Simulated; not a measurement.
# NaCrS2, r2SCAN: a self-consistent calculation at fixed positions

Program: an electronic-structure code (development build), plane waves with its own PAW datasets. The cell is a known structure type with other elements put in, at an estimated volume. It was generated, and needn't be a real material.

## Input

Lengths are in Å, energies in eV and positions fractional. Keys for the starting density, mixing and convergence are left out.

```yaml
crystal:
  lattice:
    - [1.794773, 3.108632, 0.0]
    - [-1.794773, 3.108632, 0.0]
    - [0.0, -2.072421, 6.487661]
  atoms:
    - { symbol: Na, position: [0.5, 0.5, 0.5] }
    - { symbol: Cr, position: [0.0, 0.0, 0.0] }
    - { symbol: S, position: [0.2655, 0.2655, 0.7965] }
    - { symbol: S, position: [0.7345, 0.7345, 0.2035] }
kpoints:
  mp_grid: { grid: [6, 6, 3], shift: [0.0, 0.0, 0.0] }
magnetization:
  spin_polarized: false
scf:
  occupations: { method: fermi_dirac }
  lower_state_search: "off"
hamiltonian:
  pseudopotentials: { kind: paw }
  xc: r2scan
basis:
  ecutwfc: 500
```

## Result

- Free energy: -6685.7523 eV per cell, -1671.4381 eV per atom (its zero depends on the PAW datasets)
- Energy extrapolated to zero smearing: -6685.6480 eV per cell
- Valence electrons: 35
- k-points at the start of the run: 34
- Spin: not polarised

Electrons near each atom are the smooth valence density's integral over a sphere (radii in Å: Na 1.40, Cr 1.40, S 1.32). The spheres may overlap, only waves up to 11 Å⁻¹ are summed, and the values aren't ionic charges.

| Atom | Electrons |
|---|---|
| Na 1 | 8.30 |
| Cr 2 | 13.24 |
| S 3 | 5.41 |
| S 4 | 5.41 |

Long-wave Fourier components of the smooth valence density, as its integral over the cell times exp(-iG·r), in electrons:

| h k l | d, Å | Re | Im |
|---|---|---|---|
| 0 0 1 | 6.488 | 7.33 | 0.00 |
| 0 0 2 | 3.244 | 11.5 | 0.00 |
| 0 1 0 | 3.070 | 2.22 | 0.00 |
| 1 0 0 | 3.070 | 2.22 | 0.00 |
| 1 1 -1 | 3.070 | 2.22 | 0.00 |
| 0 1 -1 | 2.961 | 10.8 | 0.00 |
| 1 1 0 | 2.961 | 10.8 | 0.00 |
| 1 0 -1 | 2.961 | 10.8 | 0.00 |
| 0 1 1 | 2.620 | 18.4 | 0.00 |
| 1 0 1 | 2.620 | 18.4 | 0.00 |
| 1 1 -2 | 2.620 | 18.4 | 0.00 |
| 0 1 -2 | 2.429 | 0.38 | 0.00 |
| 1 1 1 | 2.429 | 0.38 | 0.00 |
| 1 0 -2 | 2.429 | 0.38 | 0.00 |

This state isn't known to be the ground state.
